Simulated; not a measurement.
# BeLi2I, PBE: a self-consistent calculation at fixed positions

Program: an electronic-structure code (development build), plane waves with its own PAW datasets. The cell is a known structure type with other elements put in, then strained and with its atoms displaced. It was generated, and needn't be a real material.

## Input

Lengths are in Å, energies in eV and positions fractional. Keys for the starting density, mixing and convergence are left out.

```yaml
crystal:
  lattice:
    - [0.026588, 3.402657, 3.30088]
    - [3.370094, 0.01872, 3.308748]
    - [3.373429, 3.413861, 0.015384]
  atoms:
    - { symbol: Be, position: [0.971088, 0.004837, 0.038886] }
    - { symbol: Li, position: [0.174119, 0.353976, 0.181446] }
    - { symbol: Li, position: [0.494014, 0.403061, 0.620028] }
    - { symbol: I, position: [0.807405, 0.707562, 0.711025] }
kpoints:
  mp_grid: { grid: [5, 5, 5], shift: [0.5, 0.5, 0.5] }
magnetization:
  spin_polarized: false
scf:
  occupations: { method: fermi_dirac }
  lower_state_search: "off"
hamiltonian:
  pseudopotentials: { kind: paw }
  xc: pbe
basis:
  ecutwfc: 420
```

## Result

- Free energy: -8012.9967 eV per cell, -2003.2492 eV per atom (its zero depends on the PAW datasets)
- Energy extrapolated to zero smearing: -8012.9549 eV per cell
- Valence electrons: 25
- k-points at the start of the run: 63
- Spin: not polarised

Electrons near each atom are the smooth valence density's integral over a sphere (radii in Å: Be 1.31, Li 1.40, I 1.40). The spheres may overlap, only waves up to 11 Å⁻¹ are summed, and the values aren't ionic charges.

| Atom | Electrons |
|---|---|
| Be 1 | 1.50 |
| Li 2 | 2.67 |
| Li 3 | 2.71 |
| I 4 | 15.07 |

Long-wave Fourier components of the smooth valence density, as its integral over the cell times exp(-iG·r), in electrons:

| h k l | d, Å | Re | Im |
|---|---|---|---|
| 1 1 1 | 3.892 | 0.13 | -9.80 |
| 0 0 1 | 3.868 | -2.62 | 11.1 |
| 0 1 0 | 3.864 | -5.20 | 8.79 |
| 1 0 0 | 3.852 | 4.05 | 9.46 |
| 1 0 1 | 3.399 | -10.0 | -1.61 |
| 0 1 1 | 3.358 | -8.90 | -5.43 |
| 1 1 0 | 3.297 | -10.5 | 2.62 |
| 1 1 2 | 2.400 | 9.91 | 2.88 |
| 1 -1 0 | 2.378 | 8.62 | -4.13 |
| 2 1 1 | 2.369 | 10.7 | -0.69 |
| 0 1 -1 | 2.364 | 9.20 | 0.39 |
| 1 2 1 | 2.361 | 10.2 | 3.39 |
| 1 0 -1 | 2.345 | 9.33 | -3.23 |
| 2 1 2 | 2.049 | 0.13 | 7.16 |

This state isn't known to be the ground state.
